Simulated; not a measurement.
# MoYBa2O6, r2SCAN: a self-consistent calculation at fixed positions

Program: an electronic-structure code (development build), plane waves with its own PAW datasets. The cell is a known structure type with other elements put in, at an estimated volume. It was generated, and needn't be a real material.

## Input

Lengths are in Å, energies in eV and positions fractional. Keys for the starting density, mixing and convergence are left out.

```yaml
crystal:
  lattice:
    - [0.0, 4.21725954, 4.21725954]
    - [4.21725954, 0.0, 4.21725954]
    - [4.21725954, 4.21725954, 0.0]
  symmetry: { detect: false, time_reversal: true }
  atoms:
    - { symbol: Mo, position: [0.0, 0.0, 0.0], spin: 1.0 }
    - { symbol: "Y", position: [0.5, 0.5, 0.5] }
    - { symbol: Ba, position: [0.25, 0.25, 0.25] }
    - { symbol: Ba, position: [0.75, 0.75, 0.75] }
    - { symbol: O, position: [0.764389704, 0.235610296, 0.235610296] }
    - { symbol: O, position: [0.235610296, 0.764389704, 0.764389704] }
    - { symbol: O, position: [0.235610296, 0.764389704, 0.235610296] }
    - { symbol: O, position: [0.764389704, 0.235610296, 0.764389704] }
    - { symbol: O, position: [0.235610296, 0.235610296, 0.764389704] }
    - { symbol: O, position: [0.764389704, 0.764389704, 0.235610296] }
kpoints:
  mp_grid: { grid: [4, 4, 4], shift: [0.0, 0.0, 0.0] }
magnetization:
  spin_polarized: true
scf:
  occupations: { method: gaussian, width: 0.0246 }
hamiltonian:
  pseudopotentials: { kind: paw }
  xc: r2scan
basis:
  ecutwfc: 500
```

## Result

- Free energy: -24182.8819 eV per cell, -2418.2882 eV per atom (its zero depends on the PAW datasets)
- Energy extrapolated to zero smearing: -24182.8811 eV per cell
- Valence electrons: 81
- k-points at the start of the run: 36
- Spin: collinear
- Total spin moment of the cell: about 1.0 μB

Electrons near each atom are the smooth valence density's integral over a sphere (radii in Å: Mo 1.40, Y 1.40, Ba 1.40, O 0.95). The spheres may overlap, only waves up to 11 Å⁻¹ are summed, and the values aren't ionic charges. The spin moments are the program's own, from other spheres that don't overlap.

| Atom | Electrons | Spin moment, μB |
|---|---|---|
| Mo 1 | 13.21 | 0.54 |
| Y 2 | 9.16 | 0.02 |
| Ba 3 | 7.34 | 0.01 |
| Ba 4 | 7.34 | 0.01 |
| O 5 | 5.74 | 0.00 |
| O 6 | 5.74 | 0.00 |
| O 7 | 5.74 | 0.00 |
| O 8 | 5.74 | 0.00 |
| O 9 | 5.74 | 0.00 |
| O 10 | 5.74 | 0.00 |

Long-wave Fourier components of the smooth valence density, as its integral over the cell times exp(-iG·r), in electrons:

| h k l | d, Å | Re | Im |
|---|---|---|---|
| 0 0 1 | 4.870 | 5.72 | 0.00 |
| 0 1 0 | 4.870 | 5.72 | 0.00 |
| 1 0 0 | 4.870 | 5.72 | 0.00 |
| 1 1 1 | 4.870 | 5.72 | 0.00 |
| 0 1 1 | 4.217 | 16.8 | 0.00 |
| 1 0 1 | 4.217 | 16.8 | 0.00 |
| 1 1 0 | 4.217 | 16.8 | 0.00 |
| 0 1 -1 | 2.982 | 10.6 | 0.00 |
| 1 0 -1 | 2.982 | 10.6 | 0.00 |
| 1 1 2 | 2.982 | 10.6 | 0.00 |
| 1 2 1 | 2.982 | 10.6 | 0.00 |
| 1 -1 0 | 2.982 | 10.6 | 0.00 |
| 2 1 1 | 2.982 | 10.6 | 0.00 |
| 0 1 2 | 2.543 | 1.20 | 0.00 |

This state isn't known to be the ground state.
